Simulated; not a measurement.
# Cs2Se4Ag6, a composed functional: a self-consistent calculation at fixed positions

Program: an electronic-structure code (development build), plane waves with its own PAW datasets. The cell is a known structure type with other elements put in, then strained and with its atoms displaced. It was generated, and needn't be a real material. It carries a charge of -2 e.

## Input

Lengths are in Å, energies in eV and positions fractional. Keys for the starting density, mixing and convergence are left out.

```yaml
crystal:
  lattice:
    - [-0.03422, 4.396905, -0.046321]
    - [8.491395, -2.262443, 0.197773]
    - [3.498108, 0.060768, -8.309363]
  atoms:
    - { symbol: Cs, position: [0.190365, 0.262744, 0.950222] }
    - { symbol: Cs, position: [0.879104, 0.740141, 0.047202] }
    - { symbol: Se, position: [0.245109, 0.398869, 0.302926] }
    - { symbol: Se, position: [0.798117, 0.610054, 0.693675] }
    - { symbol: Ag, position: [0.616291, 0.221781, 0.345685] }
    - { symbol: Ag, position: [0.444814, 0.789548, 0.650345] }
    - { symbol: Ag, position: [0.657346, 0.363617, 0.568666] }
    - { symbol: Ag, position: [0.349516, 0.622155, 0.41244] }
    - { symbol: Ag, position: [0.029984, 0.094165, 0.610387] }
    - { symbol: Ag, position: [0.908243, 0.885657, 0.392656] }
    - { symbol: Se, position: [0.518858, 0.034112, 0.779653] }
    - { symbol: Se, position: [0.493826, 0.939198, 0.265819] }
kpoints:
  mp_grid: { grid: [4, 3, 2], shift: [0.0, 0.0, 0.0] }
magnetization:
  spin_polarized: false
scf:
  occupations: { method: gaussian, width: 0.0347 }
  lower_state_search: "off"
hamiltonian:
  pseudopotentials: { kind: paw }
  xc: { exchange: r2scan, correlation: pbe }
total_charge: -2
basis:
  ecutwfc: 500
```

## Result

- Free energy: -78885.4583 eV per cell, -6573.7882 eV per atom (its zero depends on the PAW datasets)
- Energy extrapolated to zero smearing: -78885.4557 eV per cell
- Valence electrons: 198
- k-points at the start of the run: 14
- Spin: not polarised

Electrons near each atom are the smooth valence density's integral over a sphere (radii in Å: Cs 1.40, Se 1.40, Ag 1.40). The spheres may overlap, only waves up to 11 Å⁻¹ are summed, and the values aren't ionic charges.

| Atom | Electrons |
|---|---|
| Cs 1 | 6.74 |
| Cs 2 | 6.77 |
| Se 3 | 15.25 |
| Se 4 | 15.19 |
| Ag 5 | 18.15 |
| Ag 6 | 18.16 |
| Ag 7 | 18.09 |
| Ag 8 | 18.21 |
| Ag 9 | 18.11 |
| Ag 10 | 18.33 |
| Se 11 | 15.23 |
| Se 12 | 15.46 |

Long-wave Fourier components of the smooth valence density, as the integral over the cell of the density times exp(-iG·r), in electrons:

| h k l | d, Å | Re | Im |
|---|---|---|---|
| 0 0 1 | 8.378 | -74.5 | -2.02 |
| 0 1 0 | 7.877 | 15.2 | 3.51 |
| 0 1 1 | 7.221 | -3.32 | 3.44 |
| 0 1 -1 | 4.906 | 10.6 | -5.85 |
| 0 1 2 | 4.440 | -9.53 | -1.07 |
| 1 -1 0 | 4.258 | -3.08 | 7.68 |
| 0 2 1 | 4.213 | 33.0 | -1.23 |
| 1 0 0 | 4.210 | -31.7 | 10.1 |
| 0 0 2 | 4.189 | -24.4 | 8.60 |
| 1 0 1 | 3.954 | -5.08 | -5.18 |
| 0 2 0 | 3.938 | -2.91 | 6.03 |
| 1 -1 -1 | 3.925 | -19.4 | -5.26 |
| 1 -1 1 | 3.679 | 11.7 | -6.12 |
| 0 2 2 | 3.611 | -28.7 | 3.96 |

This state isn't known to be the ground state.
